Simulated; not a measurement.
# Co2N4C2, r2SCAN: a self-consistent calculation at fixed positions

Program: an electronic-structure code (development build), plane waves with its own PAW datasets. The cell is a slab in vacuum. It was generated, and needn't be a real material.

## Input

Lengths are in Å, energies in eV and positions fractional. Keys for the starting density, mixing and convergence are left out.

```yaml
crystal:
  lattice:
    - [10.1521, 0.0, 0.0]
    - [0.577395, 3.376387, 0.0]
    - [0.0, 0.0, 18.77902625]
  atoms:
    - { symbol: Co, position: [0.476793, 0.845858, 0.48043087] }
    - { symbol: Co, position: [0.934384, 0.585865, 0.54736737] }
    - { symbol: "N", position: [0.336276, 0.398911, 0.50379743] }
    - { symbol: "N", position: [0.853773, 0.154379, 0.48394943] }
    - { symbol: "N", position: [0.100339, 0.47548, 0.47137253] }
    - { symbol: "N", position: [0.612758, 0.2905, 0.45263263] }
    - { symbol: C, position: [0.207697, 0.465893, 0.49443226] }
    - { symbol: C, position: [0.739894, 0.187871, 0.47276391] }
kpoints:
  mp_grid: { grid: [2, 5, 1], shift: [0.5, 0.5, 0.0] }
magnetization:
  spin_polarized: false
scf:
  occupations: { method: fermi_dirac }
  lower_state_search: "off"
hamiltonian:
  pseudopotentials: { kind: paw }
  xc: r2scan
efield:
  axis: 3
  dipole_correction: true
  amplitude: 0.094
basis:
  ecutwfc: 500
```

## Result

- Free energy: -12295.4635 eV per cell, -1536.9329 eV per atom (its zero depends on the PAW datasets)
- Energy extrapolated to zero smearing: -12295.2930 eV per cell
- Valence electrons: 62
- k-points at the start of the run: 5
- Spin: not polarised

Electrons near each atom are the smooth valence density's integral over a sphere (radii in Å: Co 1.39, N 1.02, C 1.06). The spheres may overlap, only waves up to 11 Å⁻¹ are summed, and the values aren't ionic charges.

| Atom | Electrons |
|---|---|
| Co 1 | 15.92 |
| Co 2 | 15.95 |
| N 3 | 5.07 |
| N 4 | 5.38 |
| N 5 | 5.30 |
| N 6 | 5.02 |
| C 7 | 5.21 |
| C 8 | 5.12 |

Long-wave Fourier components of the smooth valence density, as the integral over the cell of the density times exp(-iG·r), in electrons:

| h k l | d, Å | Re | Im |
|---|---|---|---|
| 0 0 1 | 18.779 | -60.1 | -0.80 |
| 1 0 0 | 10.007 | 0.20 | 4.23 |
| 0 0 2 | 9.389 | 54.7 | 1.66 |
| 1 0 1 | 8.831 | -0.50 | 2.48 |
| 1 0 -1 | 8.831 | 0.97 | -10.0 |
| 1 0 2 | 6.847 | -0.06 | -9.25 |
| 1 0 -2 | 6.847 | -2.86 | 14.2 |
| 0 0 3 | 6.260 | -46.5 | -2.64 |
| 1 0 3 | 5.307 | 1.32 | 15.2 |
| 1 0 -3 | 5.307 | 5.23 | -16.4 |
| 2 0 0 | 5.003 | 17.6 | 12.8 |
| 2 0 1 | 4.835 | -21.4 | -11.1 |
| 2 0 -1 | 4.835 | -12.4 | -13.9 |
| 0 0 4 | 4.695 | 36.9 | 3.75 |

This state isn't known to be the ground state. Spin polarisation was switched off, and a magnetic state may lie much lower.
